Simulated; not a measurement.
# Ca2In4S7Se, PBE: a self-consistent calculation at fixed positions

Program: an electronic-structure code (development build), plane waves with its own PAW datasets. The cell is a crystal's, with a point defect. It was generated, and needn't be a real material.

## Input

Lengths are in Å, energies in eV and positions fractional. Keys for the starting density, mixing and convergence are left out.

```yaml
crystal:
  lattice:
    - [-0.011259, 5.539872, 5.557979]
    - [5.493632, 0.00991, 5.53681]
    - [5.476688, 5.501759, 0.026854]
  atoms:
    - { symbol: Ca, position: [0.995413, 0.011805, 0.993003] }
    - { symbol: Ca, position: [0.274091, 0.238762, 0.215646] }
    - { symbol: In, position: [0.614908, 0.61375, 0.61349] }
    - { symbol: In, position: [0.103225, 0.627071, 0.64149] }
    - { symbol: In, position: [0.614469, 0.627682, 0.111152] }
    - { symbol: In, position: [0.624853, 0.135566, 0.613288] }
    - { symbol: S, position: [0.368992, 0.410811, 0.397792] }
    - { symbol: S, position: [0.419893, 0.883609, 0.8483] }
    - { symbol: S, position: [0.383984, 0.377311, 0.817492] }
    - { symbol: S, position: [0.840428, 0.422687, 0.883237] }
    - { symbol: S, position: [0.806083, 0.385157, 0.394188] }
    - { symbol: S, position: [0.863414, 0.843801, 0.857946] }
    - { symbol: Se, position: [0.386662, 0.816605, 0.398426] }
    - { symbol: S, position: [0.863308, 0.815962, 0.4541] }
kpoints:
  mp_grid: { grid: [3, 3, 3], shift: [0.0, 0.5, 0.0] }
magnetization:
  spin_polarized: false
scf:
  occupations: { method: fermi_dirac }
  lower_state_search: "off"
hamiltonian:
  pseudopotentials: { kind: paw }
  xc: pbe
basis:
  ecutwfc: 420
```

## Result

- Free energy: -37819.0400 eV per cell, -2701.3600 eV per atom (its zero depends on the PAW datasets)
- Energy extrapolated to zero smearing: -37819.0400 eV per cell
- Valence electrons: 130
- k-points at the start of the run: 14
- Spin: not polarised

Electrons near each atom are the smooth valence density's integral over a sphere (radii in Å: Ca 1.40, In 1.40, S 1.32, Se 1.40). The spheres may overlap, only waves up to 11 Å⁻¹ are summed, and the values aren't ionic charges.

| Atom | Electrons |
|---|---|
| Ca 1 | 8.44 |
| Ca 2 | 8.49 |
| In 3 | 11.53 |
| In 4 | 11.69 |
| In 5 | 11.59 |
| In 6 | 11.56 |
| S 7 | 5.41 |
| S 8 | 5.40 |
| S 9 | 5.51 |
| S 10 | 5.48 |
| S 11 | 5.47 |
| S 12 | 5.46 |
| Se 13 | 15.30 |
| S 14 | 5.44 |

Long-wave Fourier components of the smooth valence density, as its integral over the cell times exp(-iG·r), in electrons:

| h k l | d, Å | Re | Im |
|---|---|---|---|
| 1 0 0 | 6.393 | -20.3 | 5.48 |
| 1 1 1 | 6.376 | -22.5 | -8.15 |
| 0 1 0 | 6.361 | -9.39 | 19.6 |
| 0 0 1 | 6.335 | -17.9 | 8.09 |
| 1 1 0 | 5.534 | 3.07 | -8.58 |
| 1 0 1 | 5.516 | 2.59 | 9.82 |
| 0 1 1 | 5.491 | 2.86 | -11.3 |
| 2 1 1 | 3.924 | 24.3 | -0.97 |
| 1 -1 0 | 3.901 | 6.48 | -0.31 |
| 1 2 1 | 3.900 | 7.39 | -2.50 |
| 1 0 -1 | 3.896 | 23.8 | -3.58 |
| 0 1 -1 | 3.890 | 7.76 | -6.15 |
| 1 1 2 | 3.881 | 24.4 | -2.55 |
| 2 1 0 | 3.342 | 8.33 | 25.6 |

This state isn't known to be the ground state.
